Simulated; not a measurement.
# Ti2Ga4, a composed functional: a self-consistent calculation at fixed positions

Program: an electronic-structure code (development build), plane waves with its own PAW datasets. The cell is a known structure type with other elements put in, at an estimated volume. It was generated, and needn't be a real material.

## Input

Lengths are in Å, energies in eV and positions fractional. Keys for the starting density, mixing and convergence are left out.

```yaml
crystal:
  lattice:
    - [4.269158, 0.0, 0.0]
    - [-2.134579, 3.697201, 0.0]
    - [0.0, 0.0, 6.863289]
  atoms:
    - { symbol: Ti, position: [0.0, 0.0, 0.25], spin: 1.0 }
    - { symbol: Ti, position: [0.0, 0.0, 0.75], spin: 1.0 }
    - { symbol: Ga, position: [0.3333, 0.6667, 0.45] }
    - { symbol: Ga, position: [0.6666, 0.3333, 0.95] }
    - { symbol: Ga, position: [0.3333, 0.6667, 0.05] }
    - { symbol: Ga, position: [0.6667, 0.3334, 0.55] }
kpoints:
  mp_grid: { grid: [5, 5, 3], shift: [0, 0, 0] }
magnetization:
  spin_polarized: true
scf:
  occupations: { method: fermi_dirac, width: 0.0877 }
hamiltonian:
  pseudopotentials: { kind: paw }
  xc: { preset: r2scan0, exx: 0.08 }
basis:
  ecutwfc: 500
```

## Result

- Free energy: -20168.3009 eV per cell, -3361.3835 eV per atom (its zero depends on the PAW datasets)
- Energy extrapolated to zero smearing: -20168.2695 eV per cell
- Valence electrons: 76
- k-points at the start of the run: 24
- Spin: collinear
- Total spin moment of the cell: about 1.5 μB

Electrons near each atom are the smooth valence density's integral over a sphere (radii in Å: Ti 1.40, Ga 1.40). The spheres may overlap, only waves up to 11 Å⁻¹ are summed, and the values aren't ionic charges. The spin moments are the program's own, from other spheres that don't overlap.

| Atom | Electrons | Spin moment, μB |
|---|---|---|
| Ti 1 | 10.61 | 0.64 |
| Ti 2 | 10.61 | 0.64 |
| Ga 3 | 12.21 | -0.01 |
| Ga 4 | 12.21 | -0.01 |
| Ga 5 | 12.21 | -0.01 |
| Ga 6 | 12.21 | -0.01 |

Long-wave Fourier components of the smooth valence density, as the integral over the cell of the density times exp(-iG·r), in electrons:

| h k l | d, Å | Re | Im |
|---|---|---|---|
| 1 0 0 | 3.697 | -3.36 | 0.00 |
| 0 1 0 | 3.697 | -3.36 | 0.00 |
| 1 -1 0 | 3.697 | -3.37 | -0.01 |
| 0 0 2 | 3.432 | 15.6 | 0.00 |
| 1 0 1 | 3.255 | -10.2 | 0.00 |
| 1 0 -1 | 3.255 | 10.2 | 0.00 |
| 0 1 1 | 3.255 | 10.2 | 0.00 |
| 0 1 -1 | 3.255 | -10.2 | 0.00 |
| 1 -1 1 | 3.255 | 10.2 | 0.00 |
| 1 -1 -1 | 3.255 | -10.2 | 0.00 |
| 0 1 2 | 2.515 | -25.5 | 0.00 |
| 0 1 -2 | 2.515 | -25.5 | 0.00 |
| 1 0 2 | 2.515 | -25.5 | 0.00 |
| 1 0 -2 | 2.515 | -25.5 | 0.00 |

This state isn't known to be the ground state.
